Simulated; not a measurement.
# Ir2S2Pd2F2, a composed functional: a self-consistent calculation at fixed positions

Program: an electronic-structure code (development build), plane waves with its own PAW datasets. The cell is a known structure type with other elements put in, at an estimated volume. It was generated, and needn't be a real material.

## Input

Lengths are in Å, energies in eV and positions fractional. Keys for the starting density, mixing and convergence are left out.

```yaml
crystal:
  lattice:
    - [3.67931619, 0.0, 0.0]
    - [0.0, 3.67931619, 0.0]
    - [0.0, 0.0, 8.05338744]
  atoms:
    - { symbol: Ir, position: [0.25, 0.25, 0.1677] }
    - { symbol: Ir, position: [0.75, 0.75, 0.8323] }
    - { symbol: S, position: [0.25, 0.25, 0.6648] }
    - { symbol: S, position: [0.75, 0.75, 0.3352] }
    - { symbol: Pd, position: [0.25, 0.75, 0.0] }
    - { symbol: Pd, position: [0.75, 0.25, 0.0] }
    - { symbol: F, position: [0.25, 0.75, 0.5] }
    - { symbol: F, position: [0.75, 0.25, 0.5] }
kpoints:
  mp_grid: { grid: [5, 5, 3], shift: [0.0, 0.0, 0.5] }
magnetization:
  spin_polarized: false
scf:
  occupations: { method: gaussian, width: 0.0858 }
  lower_state_search: "off"
hamiltonian:
  pseudopotentials: { kind: paw }
  xc: { exchange: { b88: 0.54, pbe: 0.46 }, correlation: pbe }
basis:
  ecutwfc: 420
```

## Result

- Free energy: -41288.1764 eV per cell, -5161.0220 eV per atom (its zero depends on the PAW datasets)
- Energy extrapolated to zero smearing: -41288.1563 eV per cell
- Valence electrons: 96
- k-points at the start of the run: 12
- Spin: not polarised

Electrons near each atom are the smooth valence density's integral over a sphere (radii in Å: Ir 1.40, S 1.32, Pd 1.40, F 0.96). The spheres may overlap, only waves up to 11 Å⁻¹ are summed, and the values aren't ionic charges.

| Atom | Electrons |
|---|---|
| Ir 1 | 16.50 |
| Ir 2 | 16.50 |
| S 3 | 4.89 |
| S 4 | 4.89 |
| Pd 5 | 18.52 |
| Pd 6 | 18.52 |
| F 7 | 6.61 |
| F 8 | 6.61 |

Long-wave Fourier components of the smooth valence density, as its integral over the cell times exp(-iG·r), in electrons:

| h k l | d, Å | Re | Im |
|---|---|---|---|
| 0 0 1 | 8.053 | 30.1 | 0.00 |
| 0 0 2 | 4.027 | 23.8 | 0.00 |
| 0 1 1 | 3.347 | -13.9 | 0.00 |
| 0 1 -1 | 3.347 | 13.9 | 0.00 |
| 1 0 1 | 3.347 | -13.9 | 0.00 |
| 1 0 -1 | 3.347 | 13.9 | 0.00 |
| 0 1 2 | 2.716 | -19.0 | 0.00 |
| 0 1 -2 | 2.716 | 19.0 | 0.00 |
| 1 0 2 | 2.716 | -19.0 | 0.00 |
| 1 0 -2 | 2.716 | 19.0 | 0.00 |
| 0 0 3 | 2.684 | -2.76 | 0.00 |
| 1 1 0 | 2.602 | 9.78 | 0.00 |
| 1 -1 0 | 2.602 | -9.78 | 0.00 |
| 1 1 1 | 2.476 | 3.44 | 0.00 |

This state isn't known to be the ground state.
